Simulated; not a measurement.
# Ca2Al4, a composed functional: a self-consistent calculation at fixed positions

Program: an electronic-structure code (development build), plane waves with its own PAW datasets. The cell is a slab in vacuum. It was generated, and needn't be a real material.

## Input

Lengths are in Å, energies in eV and positions fractional. Keys for the starting density, mixing and convergence are left out.

```yaml
crystal:
  lattice:
    - [5.633292, 0.0, 0.0]
    - [2.773902, 4.951063, 0.0]
    - [0.0, 0.0, 16.189378]
  atoms:
    - { symbol: Ca, position: [0.380948, 0.453034, 0.23076] }
    - { symbol: Ca, position: [0.095112, 0.028859, 0.154492] }
    - { symbol: Al, position: [0.520497, 0.570542, 0.053455] }
    - { symbol: Al, position: [0.534047, 0.045193, 0.057039] }
    - { symbol: Al, position: [0.080712, 0.526236, 0.040519] }
    - { symbol: Al, position: [0.730329, 0.697335, 0.206136] }
kpoints:
  mp_grid: { grid: [4, 4, 1], shift: [0.5, 0.5, 0.0] }
magnetization:
  spin_polarized: true
scf:
  occupations: { method: methfessel_paxton, width: 0.1965 }
hamiltonian:
  pseudopotentials: { kind: paw }
  xc:
    exchange: { pbe: { weight: 1.0, kappa: 1.081, mu: 0.2186 } }
    correlation: { lda: 1.0 }
basis:
  ecutwfc: 420
```

## Result

- Free energy: -5887.1039 eV per cell, -981.1840 eV per atom (its zero depends on the PAW datasets)
- Energy extrapolated to zero smearing: -5887.1081 eV per cell
- Valence electrons: 32
- k-points at the start of the run: 8
- Spin: collinear, with every site's spin moment under 0.01 μB

Electrons near each atom are the smooth valence density's integral over a sphere (radii in Å: Ca 1.40, Al 1.40). The spheres may overlap, only waves up to 11 Å⁻¹ are summed, and the values aren't ionic charges.

| Atom | Electrons |
|---|---|
| Ca 1 | 8.44 |
| Ca 2 | 8.49 |
| Al 3 | 1.96 |
| Al 4 | 1.92 |
| Al 5 | 1.88 |
| Al 6 | 1.92 |

Long-wave Fourier components of the smooth valence density, as the integral over the cell of the density times exp(-iG·r), in electrons:

| h k l | d, Å | Re | Im |
|---|---|---|---|
| 0 0 1 | 16.189 | 15.6 | -23.0 |
| 0 0 2 | 8.095 | -8.19 | -16.1 |
| 0 0 3 | 5.396 | -9.01 | 2.41 |
| 0 1 0 | 4.951 | -1.82 | -1.31 |
| 1 0 0 | 4.915 | -1.27 | -7.92 |
| 1 1 0 | 4.878 | 6.30 | 1.17 |
| 0 1 1 | 4.735 | 0.20 | 1.70 |
| 0 1 -1 | 4.735 | 3.25 | -2.04 |
| 1 0 1 | 4.703 | -5.71 | -1.66 |
| 1 0 -1 | 4.703 | 8.06 | -4.14 |
| 1 1 1 | 4.671 | 3.42 | -7.77 |
| 1 1 -1 | 4.671 | 0.47 | 4.71 |
| 0 1 2 | 4.224 | 2.55 | -2.37 |
| 0 1 -2 | 4.224 | 4.22 | 5.54 |

This state isn't known to be the ground state.
